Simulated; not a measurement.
# S2Cr, a composed functional: a self-consistent calculation at fixed positions

Program: an electronic-structure code (development build), plane waves with its own PAW datasets. The cell is a known structure type with other elements put in, at an estimated volume. It was generated, and needn't be a real material.

## Input

Lengths are in Å, energies in eV and positions fractional. Keys for the starting density, mixing and convergence are left out.

```yaml
crystal:
  lattice:
    - [0.0, 2.514262, 2.514262]
    - [2.514262, 0.0, 2.514262]
    - [2.514262, 2.514262, 0.0]
  atoms:
    - { symbol: S, position: [0.25, 0.25, 0.25] }
    - { symbol: S, position: [0.75, 0.75, 0.75] }
    - { symbol: Cr, position: [0.0, 0.0, 0.0] }
kpoints:
  mp_grid: { grid: [4, 4, 4], shift: [0, 0, 0] }
magnetization:
  spin_polarized: false
scf:
  occupations: { method: fermi_dirac }
hamiltonian:
  pseudopotentials: { kind: paw }
  xc:
    exchange: pbe
    correlation: pbe
    exx: { coeff: 0.231, omega: 0.155 }
basis:
  ecutwfc: 420
```

## Result

The hybrid ran on the mesh above. Its free energy and density were then corrected to a 6×6×6 mesh, by adding the change that a PBE run showed between the two meshes.

- Free energy: -5178.1996 eV per cell, -1726.0665 eV per atom (its zero depends on the PAW datasets)
- Valence electrons: 26
- k-points at the start of the run: 8
- Spin: not polarised

Electrons near each atom are the smooth valence density's integral over a sphere (radii in Å: S 1.32, Cr 1.40). The spheres may overlap, only waves up to 11 Å⁻¹ are summed, and the values aren't ionic charges.

| Atom | Electrons |
|---|---|
| S 1 | 6.16 |
| S 2 | 6.16 |
| Cr 3 | 15.54 |

Long-wave Fourier components of the smooth valence density, as the integral over the cell of the density times exp(-iG·r), in electrons:

| h k l | d, Å | Re | Im |
|---|---|---|---|
| 0 0 1 | 2.903 | 9.36 | 0.00 |
| 0 1 0 | 2.903 | 9.36 | 0.00 |
| 1 0 0 | 2.903 | 9.36 | 0.00 |
| 1 1 1 | 2.903 | 9.36 | 0.00 |
| 0 1 1 | 2.514 | 4.70 | 0.00 |
| 1 0 1 | 2.514 | 4.70 | 0.00 |
| 1 1 0 | 2.514 | 4.70 | 0.00 |
| 0 1 -1 | 1.778 | 6.53 | 0.00 |
| 1 0 -1 | 1.778 | 6.53 | 0.00 |
| 1 1 2 | 1.778 | 6.53 | 0.00 |
| 1 2 1 | 1.778 | 6.53 | 0.00 |
| 1 -1 0 | 1.778 | 6.53 | 0.00 |
| 2 1 1 | 1.778 | 6.53 | 0.00 |
| 0 1 2 | 1.516 | 4.40 | 0.00 |

This state isn't known to be the ground state. Spin polarisation was switched off, and a magnetic state may lie much lower.
